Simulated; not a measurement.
# YNdSe2, PBE: a self-consistent calculation at fixed positions

Program: an electronic-structure code (development build), plane waves with its own PAW datasets. The cell is a known structure type with other elements put in, then strained and with its atoms displaced. It was generated, and needn't be a real material.

## Input

Lengths are in Å, energies in eV and positions fractional. Keys for the starting density, mixing and convergence are left out.

```yaml
crystal:
  lattice:
    - [4.206072, 0.01033, 0.020262]
    - [-2.09409, 3.505448, -0.065497]
    - [-2.066173, 1.058137, 7.053272]
  atoms:
    - { symbol: "Y", position: [0.499252, 0.497309, 0.506608] }
    - { symbol: Nd, position: [0.005586, 0.980879, 0.008666] }
    - { symbol: Se, position: [0.237455, 0.759263, 0.720085] }
    - { symbol: Se, position: [0.743131, 0.236789, 0.266704] }
kpoints:
  mp_grid: { grid: [5, 5, 3], shift: [0.0, 0.0, 0.5] }
magnetization:
  spin_polarized: false
scf:
  occupations: { method: fermi_dirac }
  lower_state_search: "off"
hamiltonian:
  pseudopotentials: { kind: paw }
  xc: pbe
basis:
  ecutwfc: 420
```

## Result

- Free energy: -22123.6071 eV per cell, -5530.9018 eV per atom (its zero depends on the PAW datasets)
- Energy extrapolated to zero smearing: -22123.2813 eV per cell
- Valence electrons: 57
- k-points at the start of the run: 38
- Spin: not polarised

Electrons near each atom are the smooth valence density's integral over a sphere (radii in Å: Y 1.40, Nd 1.40, Se 1.40). The spheres may overlap, only waves up to 11 Å⁻¹ are summed, and the values aren't ionic charges.

| Atom | Electrons |
|---|---|
| Y 1 | 8.87 |
| Nd 2 | 11.55 |
| Se 3 | 15.17 |
| Se 4 | 15.16 |

Long-wave Fourier components of the smooth valence density, as its integral over the cell times exp(-iG·r), in electrons:

| h k l | d, Å | Re | Im |
|---|---|---|---|
| 0 0 1 | 7.079 | -1.74 | -0.44 |
| 1 0 0 | 3.560 | 2.10 | -0.29 |
| 0 0 2 | 3.539 | -8.92 | -3.32 |
| 1 -1 -1 | 3.535 | 3.03 | -0.97 |
| 0 1 0 | 3.480 | 3.26 | 0.86 |
| 1 -1 0 | 3.434 | -9.98 | -2.42 |
| 1 0 -1 | 3.431 | -9.81 | -0.03 |
| 0 1 1 | 3.302 | -9.93 | -0.91 |
| 1 0 1 | 2.978 | 33.0 | 1.41 |
| 0 1 -1 | 2.970 | 32.7 | 0.82 |
| 1 -1 -2 | 2.946 | 32.6 | -0.66 |
| 1 -1 1 | 2.779 | 5.87 | -0.56 |
| 1 0 -2 | 2.764 | 6.79 | -0.10 |
| 0 1 2 | 2.665 | 5.50 | 0.79 |

This state isn't known to be the ground state.
